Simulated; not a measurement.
# Au4Ge8, revPBE with spin-orbit coupling: a self-consistent calculation at fixed positions

Program: an electronic-structure code (development build), plane waves with its own PAW datasets. The cell is a known structure type with other elements put in, at an estimated volume. It was generated, and needn't be a real material.

## Input

Lengths are in Å, energies in eV and positions fractional. Keys for the starting density, mixing and convergence are left out.

```yaml
crystal:
  lattice:
    - [5.911238, 0.0, 0.0]
    - [0.0, 5.911238, 0.0]
    - [0.0, 0.0, 5.911238]
  atoms:
    - { symbol: Au, position: [0.0, 0.0, 0.0] }
    - { symbol: Au, position: [0.5, 0.0, 0.5] }
    - { symbol: Au, position: [0.5, 0.5, 0.0] }
    - { symbol: Au, position: [0.0, 0.5, 0.5] }
    - { symbol: Ge, position: [0.376, 0.376, 0.376] }
    - { symbol: Ge, position: [0.124, 0.624, 0.876] }
    - { symbol: Ge, position: [0.876, 0.124, 0.624] }
    - { symbol: Ge, position: [0.624, 0.876, 0.124] }
    - { symbol: Ge, position: [0.624, 0.624, 0.624] }
    - { symbol: Ge, position: [0.876, 0.376, 0.124] }
    - { symbol: Ge, position: [0.124, 0.876, 0.376] }
    - { symbol: Ge, position: [0.376, 0.124, 0.876] }
kpoints:
  mp_grid: { grid: [3, 3, 3], shift: [0.0, 0.0, 0.0] }
magnetization:
  noncollinear: true
  spin_orbit: true
scf:
  occupations: { method: gaussian, width: 0.0395 }
hamiltonian:
  pseudopotentials: { kind: paw_fr }
  xc: revpbe
basis:
  ecutwfc: 420
```

## Result

- Free energy: -87177.3781 eV per cell, -7264.7815 eV per atom (its zero depends on the PAW datasets)
- Energy extrapolated to zero smearing: -87177.3734 eV per cell
- Valence electrons: 188
- k-points at the start of the run: 4
- Spin: spinor wavefunctions, with every site's spin moment under 0.01 μB

Electrons near each atom are the smooth valence density's integral over a sphere (radii in Å: Au 1.40, Ge 1.40). The spheres may overlap, only waves up to 11 Å⁻¹ are summed, and the values aren't ionic charges.

| Atom | Electrons |
|---|---|
| Au 1 | 18.40 |
| Au 2 | 18.40 |
| Au 3 | 18.40 |
| Au 4 | 18.40 |
| Ge 5 | 13.20 |
| Ge 6 | 13.20 |
| Ge 7 | 13.20 |
| Ge 8 | 13.20 |
| Ge 9 | 13.20 |
| Ge 10 | 13.20 |
| Ge 11 | 13.20 |
| Ge 12 | 13.20 |

Long-wave Fourier components of the smooth valence density, as its integral over the cell times exp(-iG·r), in electrons:

| h k l | d, Å | Re | Im |
|---|---|---|---|
| 1 1 1 | 3.413 | 21.7 | 0.00 |
| 1 1 -1 | 3.413 | 21.7 | 0.00 |
| 1 -1 1 | 3.413 | 21.7 | 0.00 |
| 1 -1 -1 | 3.413 | 21.7 | 0.00 |
| 0 0 2 | 2.956 | 47.2 | 0.00 |
| 0 2 0 | 2.956 | 47.2 | 0.00 |
| 2 0 0 | 2.956 | 47.2 | 0.00 |
| 0 2 1 | 2.644 | 50.2 | 0.00 |
| 0 2 -1 | 2.644 | -50.2 | 0.00 |
| 1 0 2 | 2.644 | 50.2 | 0.00 |
| 1 0 -2 | 2.644 | -50.2 | 0.00 |
| 2 1 0 | 2.644 | 50.2 | 0.00 |
| 2 -1 0 | 2.644 | -50.2 | 0.00 |
| 1 1 2 | 2.413 | -33.5 | 0.00 |

This state isn't known to be the ground state.
